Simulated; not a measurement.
# Hg2Tl4S8, RPBE: a self-consistent calculation at fixed positions

Program: an electronic-structure code (development build), plane waves with its own PAW datasets. The cell is a known structure type with other elements put in, at an estimated volume, with no exact symmetry. It was generated, and needn't be a real material.

## Input

Lengths are in Å, energies in eV and positions fractional. Keys for the starting density, mixing and convergence are left out.

```yaml
crystal:
  lattice:
    - [0.06058276, 3.99638894, -0.00724097]
    - [6.52387678, -1.89247339, 0.04088284]
    - [-0.45908316, 2.01331991, -12.50875273]
  atoms:
    - { symbol: Hg, position: [0.934216, 0.019951, 0.986844] }
    - { symbol: Hg, position: [0.006285, 0.496299, 0.505276] }
    - { symbol: Tl, position: [0.247491, 0.108761, 0.640395] }
    - { symbol: Tl, position: [0.79019, 0.88902, 0.368427] }
    - { symbol: Tl, position: [0.374322, 0.605106, 0.857882] }
    - { symbol: Tl, position: [0.671368, 0.395115, 0.142627] }
    - { symbol: S, position: [0.719316, 0.346523, 0.940289] }
    - { symbol: S, position: [0.387137, 0.723886, 0.047211] }
    - { symbol: S, position: [0.941596, 0.82097, 0.826609] }
    - { symbol: S, position: [0.004863, 0.170168, 0.171192] }
    - { symbol: S, position: [0.648449, 0.759908, 0.540334] }
    - { symbol: S, position: [0.353432, 0.166789, 0.446827] }
    - { symbol: S, position: [0.890061, 0.440552, 0.687181] }
    - { symbol: S, position: [0.106077, 0.62853, 0.333205] }
kpoints:
  mp_grid: { grid: [5, 3, 2], shift: [0.0, 0.5, 0.0] }
magnetization:
  spin_polarized: false
scf:
  occupations: { method: methfessel_paxton, width: 0.0235 }
  lower_state_search: "off"
hamiltonian:
  pseudopotentials: { kind: paw }
  xc: rpbe
total_charge: -2
basis:
  ecutwfc: 420
```

## Result

- Free energy: -80714.7726 eV per cell, -5765.3409 eV per atom (its zero depends on the PAW datasets)
- Energy extrapolated to zero smearing: -80714.7724 eV per cell
- Valence electrons: 142
- k-points at the start of the run: 16
- Spin: not polarised

Electrons near each atom are the smooth valence density's integral over a sphere (radii in Å: Hg 1.40, Tl 1.40, S 1.32). The spheres may overlap, only waves up to 11 Å⁻¹ are summed, and the values aren't ionic charges.

| Atom | Electrons |
|---|---|
| Hg 1 | 18.73 |
| Hg 2 | 18.82 |
| Tl 3 | 11.32 |
| Tl 4 | 11.45 |
| Tl 5 | 11.45 |
| Tl 6 | 11.39 |
| S 7 | 5.34 |
| S 8 | 5.36 |
| S 9 | 5.55 |
| S 10 | 5.44 |
| S 11 | 5.49 |
| S 12 | 5.35 |
| S 13 | 5.36 |
| S 14 | 5.46 |

Long-wave Fourier components of the smooth valence density, as its integral over the cell times exp(-iG·r), in electrons:

| h k l | d, Å | Re | Im |
|---|---|---|---|
| 0 0 1 | 12.502 | -0.67 | 3.03 |
| 0 1 0 | 6.545 | -5.06 | 0.98 |
| 0 0 2 | 6.251 | 31.9 | 3.82 |
| 0 1 -1 | 5.909 | 15.1 | -1.28 |
| 0 1 1 | 5.695 | 10.3 | -4.61 |
| 0 1 -2 | 4.625 | 26.7 | -4.11 |
| 0 1 2 | 4.423 | -20.9 | 3.24 |
| 0 0 3 | 4.167 | -2.41 | 2.29 |
| 1 0 0 | 3.815 | 25.2 | 8.92 |
| 1 0 1 | 3.804 | 6.35 | 8.24 |
| 1 -1 1 | 3.754 | 16.3 | 11.9 |
| 1 -1 0 | 3.736 | 7.09 | 5.35 |
| 0 1 -3 | 3.589 | 36.9 | -0.18 |
| 1 0 -1 | 3.511 | -20.0 | 9.07 |

This state isn't known to be the ground state.
